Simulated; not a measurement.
# AlNi2Mn, r2SCAN: a self-consistent calculation at fixed positions

Program: an electronic-structure code (development build), plane waves with its own PAW datasets. The cell is a known structure type with other elements put in, at an estimated volume. It was generated, and needn't be a real material.

## Input

Lengths are in Å, energies in eV and positions fractional. Keys for the starting density, mixing and convergence are left out.

```yaml
crystal:
  lattice:
    - [0.0, 2.862389, 2.862389]
    - [2.862389, 0.0, 2.862389]
    - [2.862389, 2.862389, 0.0]
  atoms:
    - { symbol: Al, position: [0.0, 0.0, 0.0] }
    - { symbol: Ni, position: [0.25, 0.25, 0.25] }
    - { symbol: Ni, position: [0.75, 0.75, 0.75] }
    - { symbol: Mn, position: [0.5, 0.5, 0.5] }
kpoints:
  mp_grid: { grid: [5, 5, 5], shift: [0.0, 0.0, 0.0] }
magnetization:
  spin_polarized: false
scf:
  occupations: { method: gaussian, width: 0.1264 }
  lower_state_search: "off"
hamiltonian:
  pseudopotentials: { kind: paw }
  xc: r2scan
basis:
  ecutwfc: 500
```

## Result

- Free energy: -16134.7969 eV per cell, -4033.6992 eV per atom (its zero depends on the PAW datasets)
- Energy extrapolated to zero smearing: -16134.7501 eV per cell
- Valence electrons: 54
- k-points at the start of the run: 10
- Spin: not polarised

Electrons near each atom are the smooth valence density's integral over a sphere (radii in Å: Al 1.40, Ni 1.38, Mn 1.40). The spheres may overlap, only waves up to 11 Å⁻¹ are summed, and the values aren't ionic charges.

| Atom | Electrons |
|---|---|
| Al 1 | 2.48 |
| Ni 2 | 17.94 |
| Ni 3 | 17.94 |
| Mn 4 | 14.70 |

Long-wave Fourier components of the smooth valence density, as its integral over the cell times exp(-iG·r), in electrons:

| h k l | d, Å | Re | Im |
|---|---|---|---|
| 0 0 1 | 3.305 | -10.3 | 0.00 |
| 0 1 0 | 3.305 | -10.3 | 0.00 |
| 1 0 0 | 3.305 | -10.3 | 0.00 |
| 1 1 1 | 3.305 | -10.3 | 0.00 |
| 0 1 1 | 2.862 | -16.2 | 0.00 |
| 1 0 1 | 2.862 | -16.2 | 0.00 |
| 1 1 0 | 2.862 | -16.2 | 0.00 |
| 0 1 -1 | 2.024 | 28.5 | 0.00 |
| 1 0 -1 | 2.024 | 28.5 | 0.00 |
| 1 1 2 | 2.024 | 28.5 | 0.00 |
| 1 2 1 | 2.024 | 28.5 | 0.00 |
| 1 -1 0 | 2.024 | 28.5 | 0.00 |
| 2 1 1 | 2.024 | 28.5 | 0.00 |
| 0 1 2 | 1.726 | -6.47 | 0.00 |

This state isn't known to be the ground state.
